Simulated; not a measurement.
# SnF4, PBE: a self-consistent calculation at fixed positions

Program: an electronic-structure code (development build), plane waves with its own PAW datasets. The cell is strained, with displaced atoms. It was generated, and needn't be a real material.

## Input

Lengths are in Å, energies in eV and positions fractional. Keys for the starting density, mixing and convergence are left out.

```yaml
crystal:
  lattice:
    - [0.046322, 3.954904, -0.072838]
    - [4.071827, 0.046322, -0.041117]
    - [2.099329, 2.071923, -3.909663]
  atoms:
    - { symbol: Sn, position: [0.013006, 0.005577, 0.018884] }
    - { symbol: F, position: [0.267411, 0.243382, 0.507339] }
    - { symbol: F, position: [0.739439, 0.763386, 0.4612] }
    - { symbol: F, position: [0.510417, 0.012403, 0.017287] }
    - { symbol: F, position: [0.001297, 0.518637, 0.977653] }
kpoints:
  mp_grid: { grid: [5, 5, 5], shift: [0.0, 0.5, 0.5] }
magnetization:
  spin_polarized: false
scf:
  occupations: { method: cold, width: 0.0261 }
  lower_state_search: "off"
hamiltonian:
  pseudopotentials: { kind: paw }
  xc: pbe
basis:
  ecutwfc: 420
```

## Result

- Free energy: -9257.3340 eV per cell, -1851.4668 eV per atom (its zero depends on the PAW datasets)
- Energy extrapolated to zero smearing: -9257.3340 eV per cell
- Valence electrons: 42
- k-points at the start of the run: 63
- Spin: not polarised

Electrons near each atom are the smooth valence density's integral over a sphere (radii in Å: Sn 1.40, F 0.96). The spheres may overlap, only waves up to 11 Å⁻¹ are summed, and the values aren't ionic charges.

| Atom | Electrons |
|---|---|
| Sn 1 | 13.34 |
| F 2 | 6.70 |
| F 3 | 6.86 |
| F 4 | 6.81 |
| F 5 | 6.77 |

Long-wave Fourier components of the smooth valence density, as its integral over the cell times exp(-iG·r), in electrons:

| h k l | d, Å | Re | Im |
|---|---|---|---|
| 0 0 1 | 3.850 | 9.30 | -2.10 |
| 0 1 1 | 3.628 | 9.87 | -2.54 |
| 1 0 1 | 3.570 | 11.6 | 0.25 |
| 0 1 0 | 3.569 | 9.78 | -0.12 |
| 1 0 0 | 3.465 | 7.83 | -0.37 |
| 1 1 1 | 2.868 | 7.52 | 0.03 |
| 1 -1 0 | 2.804 | 7.51 | -1.00 |
| 1 1 2 | 2.346 | -11.6 | -2.68 |
| 1 -1 1 | 2.280 | -11.4 | -2.57 |
| 1 1 0 | 2.256 | -11.8 | 0.87 |
| 1 -1 -1 | 2.254 | -11.7 | 0.94 |
| 0 1 2 | 2.191 | 3.60 | -3.95 |
| 1 0 2 | 2.189 | 2.42 | -0.07 |
| 0 1 -1 | 2.152 | 4.13 | 1.90 |

This state isn't known to be the ground state.
